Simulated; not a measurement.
# C3HBe2, HSE06: a self-consistent calculation at fixed positions

Program: an electronic-structure code (development build), plane waves with its own PAW datasets. The cell is a crystal's, with a point defect. It was generated, and needn't be a real material.

## Input

Lengths are in Å, energies in eV and positions fractional. Keys for the starting density, mixing and convergence are left out.

```yaml
crystal:
  lattice:
    - [-0.150796, -0.085455, 3.719223]
    - [3.628835, 0.088125, -0.150546]
    - [1.972572, 3.577215, -2.015001]
  atoms:
    - { symbol: C, position: [0.113572, 0.120349, 0.219392] }
    - { symbol: H, position: [0.881067, 0.887368, 0.777273] }
    - { symbol: C, position: [0.394492, 0.359679, 0.759991] }
    - { symbol: C, position: [0.621114, 0.676882, 0.235199] }
    - { symbol: Be, position: [0.234303, 0.999414, 0.006352] }
    - { symbol: Be, position: [0.753203, 0.986289, 0.010683] }
kpoints:
  mp_grid: { grid: [4, 4, 3], shift: [0, 0, 0] }
magnetization:
  spin_polarized: false
scf:
  occupations: { method: fermi_dirac }
hamiltonian:
  pseudopotentials: { kind: paw }
  xc: hse06
total_charge: -1
basis:
  ecutwfc: 420
```

## Result

The hybrid ran on the mesh above. Its free energy and density were then corrected to a 6×6×5 mesh, by adding the change that a PBE run showed between the two meshes.

- Free energy: -929.1767 eV per cell, -154.8628 eV per atom (its zero depends on the PAW datasets)
- Valence electrons: 18
- k-points at the start of the run: 26
- Spin: not polarised

Electrons near each atom are the smooth valence density's integral over a sphere (radii in Å: C 1.06, H 0.66, Be 1.31). The spheres may overlap, only waves up to 11 Å⁻¹ are summed, and the values aren't ionic charges.

| Atom | Electrons |
|---|---|
| C 1 | 3.81 |
| H 2 | 0.72 |
| C 3 | 3.67 |
| C 4 | 3.86 |
| Be 5 | 5.17 |
| Be 6 | 5.63 |

Long-wave Fourier components of the smooth valence density, as its integral over the cell times exp(-iG·r), in electrons:

| h k l | d, Å | Re | Im |
|---|---|---|---|
| 0 0 1 | 3.485 | 2.96 | -2.05 |
| 1 0 -1 | 3.333 | -0.93 | 1.39 |
| 0 1 1 | 3.272 | 4.04 | -1.89 |
| 1 0 0 | 3.216 | -1.21 | -0.93 |
| 0 1 0 | 3.153 | 1.38 | -0.82 |
| 1 -1 -1 | 2.700 | -0.31 | 1.41 |
| 1 1 0 | 2.491 | -0.24 | -1.17 |
| 1 -1 -2 | 2.205 | -4.65 | 0.23 |
| 1 -1 0 | 2.070 | 4.23 | 0.29 |
| 1 1 1 | 2.029 | -4.04 | 0.17 |
| 1 1 -1 | 2.024 | 3.97 | -0.58 |
| 1 0 -2 | 2.008 | 0.67 | 0.47 |
| 0 1 2 | 1.996 | 0.75 | -0.08 |
| 1 0 1 | 1.932 | 0.52 | -0.50 |

This state isn't known to be the ground state.
